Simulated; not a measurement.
# Cd2O2Cl2H2, PBE: a self-consistent calculation at fixed positions

Program: an electronic-structure code (development build), plane waves with its own PAW datasets. The cell matches entry 1520991 of the Crystallography Open Database, at 1.045 times its volume per atom.

## Input

Lengths are in Å, energies in eV and positions fractional. Keys for the starting density, mixing and convergence are left out.

```yaml
crystal:
  lattice:
    - [3.718584, 0.0, 0.0]
    - [-1.859292, 3.220388, 0.0]
    - [0.0, 0.0, 10.38064]
  atoms:
    - { symbol: Cd, position: [0.3333, 0.6667, 0.00791] }
    - { symbol: Cd, position: [0.6666, 0.3333, 0.50791] }
    - { symbol: O, position: [0.0, 0.0, 0.0892] }
    - { symbol: O, position: [0.0, 0.0, 0.5892] }
    - { symbol: Cl, position: [0.3333, 0.6667, 0.3433] }
    - { symbol: Cl, position: [0.6666, 0.3333, 0.8433] }
    - { symbol: H, position: [0.0, 0.0, 0.18] }
    - { symbol: H, position: [0.0, 0.0, 0.68] }
kpoints:
  mp_grid: { grid: [6, 6, 2], shift: [0.0, 0.0, 0.0] }
magnetization:
  spin_polarized: false
scf:
  occupations: { method: cold, width: 0.1985 }
  lower_state_search: "off"
hamiltonian:
  pseudopotentials: { kind: paw }
  xc: pbe
basis:
  ecutwfc: 420
```

## Result

- Free energy: -19838.2922 eV per cell, -2479.7865 eV per atom (its zero depends on the PAW datasets)
- Energy extrapolated to zero smearing: -19838.2922 eV per cell
- Valence electrons: 68
- k-points at the start of the run: 26
- Spin: not polarised

Electrons near each atom are the smooth valence density's integral over a sphere (radii in Å: Cd 1.40, O 0.95, Cl 1.28, H 0.66). The spheres may overlap, only waves up to 11 Å⁻¹ are summed, and the values aren't ionic charges.

| Atom | Electrons |
|---|---|
| Cd 1 | 18.57 |
| Cd 2 | 18.57 |
| O 3 | 5.83 |
| O 4 | 5.83 |
| Cl 5 | 6.21 |
| Cl 6 | 6.21 |
| H 7 | 1.12 |
| H 8 | 1.12 |

Long-wave Fourier components of the smooth valence density, as its integral over the cell times exp(-iG·r), in electrons:

| h k l | d, Å | Re | Im |
|---|---|---|---|
| 0 0 2 | 5.190 | 33.5 | -4.13 |
| 1 0 0 | 3.220 | -7.43 | -0.01 |
| 1 -1 0 | 3.220 | -7.43 | -0.01 |
| 0 1 0 | 3.220 | -7.42 | 0.00 |
| 1 0 1 | 3.076 | -6.41 | -20.1 |
| 1 0 -1 | 3.076 | 6.42 | -20.1 |
| 1 -1 1 | 3.076 | 6.41 | 20.1 |
| 1 -1 -1 | 3.076 | -6.42 | 20.1 |
| 0 1 1 | 3.076 | 6.42 | 20.1 |
| 0 1 -1 | 3.076 | -6.42 | 20.1 |
| 1 0 2 | 2.736 | -8.28 | -9.94 |
| 1 0 -2 | 2.736 | -8.28 | 9.94 |
| 1 -1 2 | 2.736 | -8.28 | -9.94 |
| 1 -1 -2 | 2.736 | -8.28 | 9.94 |

This state isn't known to be the ground state.
